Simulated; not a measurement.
# CsFe2In2, RPBE: a self-consistent calculation at fixed positions

Program: an electronic-structure code (development build), plane waves with its own PAW datasets. The cell is disordered. It was generated, and needn't be a real material.

## Input

Lengths are in Å, energies in eV and positions fractional. Keys for the starting density, mixing and convergence are left out.

```yaml
crystal:
  lattice:
    - [5.597715, 0.168198, 0.277615]
    - [-0.024978, 6.107337, -0.285804]
    - [0.43671, -0.321895, 3.945924]
  atoms:
    - { symbol: Cs, position: [0.913195, 0.812492, 0.378437] }
    - { symbol: Fe, position: [0.456006, 0.738966, 0.955954] }
    - { symbol: Fe, position: [0.72202, 0.37811, 0.735806] }
    - { symbol: In, position: [0.490973, 0.163851, 0.226662] }
    - { symbol: In, position: [0.158939, 0.23106, 0.814107] }
kpoints:
  mp_grid: { grid: [3, 3, 5], shift: [0.0, 0.5, 0.5] }
magnetization:
  spin_polarized: false
scf:
  occupations: { method: fermi_dirac }
  lower_state_search: "off"
hamiltonian:
  pseudopotentials: { kind: paw }
  xc: rpbe
basis:
  ecutwfc: 420
```

## Result

- Free energy: -25856.6297 eV per cell, -5171.3259 eV per atom (its zero depends on the PAW datasets)
- Energy extrapolated to zero smearing: -25856.3945 eV per cell
- Valence electrons: 67
- k-points at the start of the run: 23
- Spin: not polarised

Electrons near each atom are the smooth valence density's integral over a sphere (radii in Å: Cs 1.40, Fe 1.40, In 1.40). The spheres may overlap, only waves up to 11 Å⁻¹ are summed, and the values aren't ionic charges.

| Atom | Electrons |
|---|---|
| Cs 1 | 6.75 |
| Fe 2 | 15.13 |
| Fe 3 | 15.29 |
| In 4 | 11.60 |
| In 5 | 11.49 |

Long-wave Fourier components of the smooth valence density, as its integral over the cell times exp(-iG·r), in electrons:

| h k l | d, Å | Re | Im |
|---|---|---|---|
| 0 1 0 | 6.058 | -1.96 | -10.0 |
| 1 0 0 | 5.533 | -16.0 | 3.82 |
| 1 1 0 | 4.179 | 1.79 | -13.7 |
| 1 -1 0 | 3.998 | -2.20 | -4.97 |
| 0 0 1 | 3.899 | 13.0 | 12.7 |
| 0 1 -1 | 3.497 | -8.31 | 19.2 |
| 1 0 1 | 3.459 | -16.8 | -3.58 |
| 1 -1 1 | 3.128 | -6.17 | 14.7 |
| 0 1 1 | 3.097 | 7.46 | -6.77 |
| 0 2 0 | 3.029 | -24.0 | 3.52 |
| 1 0 -1 | 2.971 | -7.74 | -11.9 |
| 1 1 1 | 2.894 | 21.8 | -3.27 |
| 1 1 -1 | 2.810 | -20.6 | -21.2 |
| 2 0 0 | 2.767 | 4.35 | -1.49 |

This state isn't known to be the ground state.
